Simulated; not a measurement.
# Ni2Cr4O8, PBE +U: a self-consistent calculation at fixed positions

Program: an electronic-structure code (development build), plane waves with its own PAW datasets. The cell is a known structure type with other elements put in, at an estimated volume. It was generated, and needn't be a real material.

## Input

Lengths are in Å, energies in eV and positions fractional. Keys for the starting density, mixing and convergence are left out.

```yaml
crystal:
  lattice:
    - [0.0, 4.15078271, 4.15078271]
    - [4.15078271, 0.0, 4.15078271]
    - [4.15078271, 4.15078271, 0.0]
  atoms:
    - { symbol: Ni, position: [0.125, 0.125, 0.125] }
    - { symbol: Ni, position: [0.875, 0.875, 0.875] }
    - { symbol: Cr, position: [0.5, 0.5, 0.5] }
    - { symbol: Cr, position: [0.0, 0.5, 0.5] }
    - { symbol: Cr, position: [0.5, 0.5, 0.0] }
    - { symbol: Cr, position: [0.5, 0.0, 0.5] }
    - { symbol: O, position: [0.2648, 0.2648, 0.2648] }
    - { symbol: O, position: [0.2944, 0.7352, 0.7352] }
    - { symbol: O, position: [0.2648, 0.2648, 0.7056] }
    - { symbol: O, position: [0.7352, 0.2944, 0.7352] }
    - { symbol: O, position: [0.7056, 0.2648, 0.2648] }
    - { symbol: O, position: [0.7352, 0.7352, 0.7352] }
    - { symbol: O, position: [0.2648, 0.7056, 0.2648] }
    - { symbol: O, position: [0.7352, 0.7352, 0.2944] }
kpoints:
  mp_grid: { grid: [4, 4, 4], shift: [0.0, 0.0, 0.0] }
magnetization:
  spin_polarized: true
scf:
  occupations: { method: fermi_dirac }
hamiltonian:
  pseudopotentials: { kind: paw }
  xc: pbe
  hubbard:
    projectors: all-electron-ortho-atomic
    sites:
      - { species: Cr, l: d, u_eff: 3.81 }
      - { species: Ni, l: d, u_eff: 6.22 }
basis:
  ecutwfc: 420
```

## Result

- Free energy: -29720.8961 eV per cell, -2122.9211 eV per atom (its zero depends on the PAW datasets)
- Energy extrapolated to zero smearing: -29720.8961 eV per cell
- Valence electrons: 140
- k-points at the start of the run: 36 (the crystal's symmetry wasn't imposed)
- Spin: collinear
- Total spin moment of the cell: about 8.0 μB

Electrons near each atom are the smooth valence density's integral over a sphere (radii in Å: Ni 1.38, Cr 1.40, O 0.95). The spheres may overlap, only waves up to 11 Å⁻¹ are summed, and the values aren't ionic charges. The spin moments are the program's own, from other spheres that don't overlap.

| Atom | Electrons | Spin moment, μB |
|---|---|---|
| Ni 1 | 17.43 | -1.68 |
| Ni 2 | 17.43 | -1.68 |
| Cr 3 | 14.32 | 2.44 |
| Cr 4 | 14.32 | 2.44 |
| Cr 5 | 14.32 | 2.43 |
| Cr 6 | 14.32 | 2.43 |
| O 7 | 5.81 | -0.05 |
| O 8 | 5.81 | -0.05 |
| O 9 | 5.81 | -0.03 |
| O 10 | 5.81 | -0.03 |
| O 11 | 5.81 | -0.05 |
| O 12 | 5.81 | -0.05 |
| O 13 | 5.81 | -0.05 |
| O 14 | 5.81 | -0.05 |

Long-wave Fourier components of the smooth valence density, as its integral over the cell times exp(-iG·r), in electrons:

| h k l | d, Å | Re | Im |
|---|---|---|---|
| 0 0 1 | 4.793 | -6.96 | -0.01 |
| 0 1 0 | 4.793 | -6.96 | 0.01 |
| 1 0 0 | 4.793 | -6.92 | 0.00 |
| 1 1 1 | 4.793 | 6.92 | 0.00 |
| 0 1 1 | 4.151 | -0.03 | 0.00 |
| 0 1 -1 | 2.935 | 27.7 | 0.08 |
| 1 0 -1 | 2.935 | 27.7 | 0.04 |
| 1 1 2 | 2.935 | -27.7 | 0.04 |
| 1 2 1 | 2.935 | -27.7 | -0.04 |
| 1 -1 0 | 2.935 | 27.7 | -0.04 |
| 2 1 1 | 2.935 | -27.8 | 0.00 |
| 0 1 2 | 2.503 | -32.1 | 0.05 |
| 0 2 1 | 2.503 | -32.1 | -0.05 |
| 1 0 2 | 2.503 | -32.1 | 0.05 |

This state isn't known to be the ground state.
